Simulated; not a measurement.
# Sn2Y2Au2, PBE: a self-consistent calculation at fixed positions

Program: an electronic-structure code (development build), plane waves with its own PAW datasets. The cell is strained, with displaced atoms. It was generated, and needn't be a real material.

## Input

Lengths are in Å, energies in eV and positions fractional. Keys for the starting density, mixing and convergence are left out.

```yaml
crystal:
  lattice:
    - [2.23012, 3.891985, 0.022663]
    - [-2.312974, 3.939822, 0.014481]
    - [0.013012, 0.034107, 7.1898]
  atoms:
    - { symbol: Sn, position: [0.685917, 0.662054, 0.474378] }
    - { symbol: Sn, position: [0.341322, 0.319403, 0.954922] }
    - { symbol: "Y", position: [0.997585, 0.99545, 0.256642] }
    - { symbol: "Y", position: [0.00426, 0.005069, 0.745632] }
    - { symbol: Au, position: [0.66546, 0.659111, 0.083337] }
    - { symbol: Au, position: [0.333332, 0.328686, 0.555664] }
kpoints:
  mp_grid: { grid: [5, 5, 3], shift: [0.5, 0.5, 0.5] }
magnetization:
  spin_polarized: false
scf:
  occupations: { method: fermi_dirac }
  lower_state_search: "off"
hamiltonian:
  pseudopotentials: { kind: paw }
  xc: pbe
basis:
  ecutwfc: 420
```

## Result

- Free energy: -46048.7395 eV per cell, -7674.7899 eV per atom (its zero depends on the PAW datasets)
- Energy extrapolated to zero smearing: -46048.7230 eV per cell
- Valence electrons: 88
- k-points at the start of the run: 38
- Spin: not polarised

Electrons near each atom are the smooth valence density's integral over a sphere (radii in Å: Sn 1.40, Y 1.40, Au 1.40). The spheres may overlap, only waves up to 11 Å⁻¹ are summed, and the values aren't ionic charges.

| Atom | Electrons |
|---|---|
| Sn 1 | 12.58 |
| Sn 2 | 12.49 |
| Y 3 | 8.98 |
| Y 4 | 9.00 |
| Au 5 | 18.05 |
| Au 6 | 18.12 |

Long-wave Fourier components of the smooth valence density, as the integral over the cell of the density times exp(-iG·r), in electrons:

| h k l | d, Å | Re | Im |
|---|---|---|---|
| 0 0 1 | 7.189 | -2.23 | -1.24 |
| 0 1 0 | 3.966 | -10.2 | -1.15 |
| 1 1 0 | 3.915 | -11.2 | -0.38 |
| 1 0 0 | 3.893 | -9.91 | 0.66 |
| 0 0 2 | 3.595 | 21.2 | -12.1 |
| 0 1 1 | 3.475 | 13.8 | 5.86 |
| 0 1 -1 | 3.470 | -13.2 | 3.61 |
| 1 1 1 | 3.452 | -11.0 | -5.70 |
| 1 0 1 | 3.435 | 12.0 | 5.00 |
| 1 1 -1 | 3.425 | 13.8 | -5.85 |
| 1 0 -1 | 3.412 | -14.4 | 4.45 |
| 0 1 2 | 2.665 | -18.5 | 2.96 |
| 0 1 -2 | 2.661 | -25.0 | -7.56 |
| 1 1 2 | 2.661 | -26.5 | 5.99 |

This state isn't known to be the ground state.
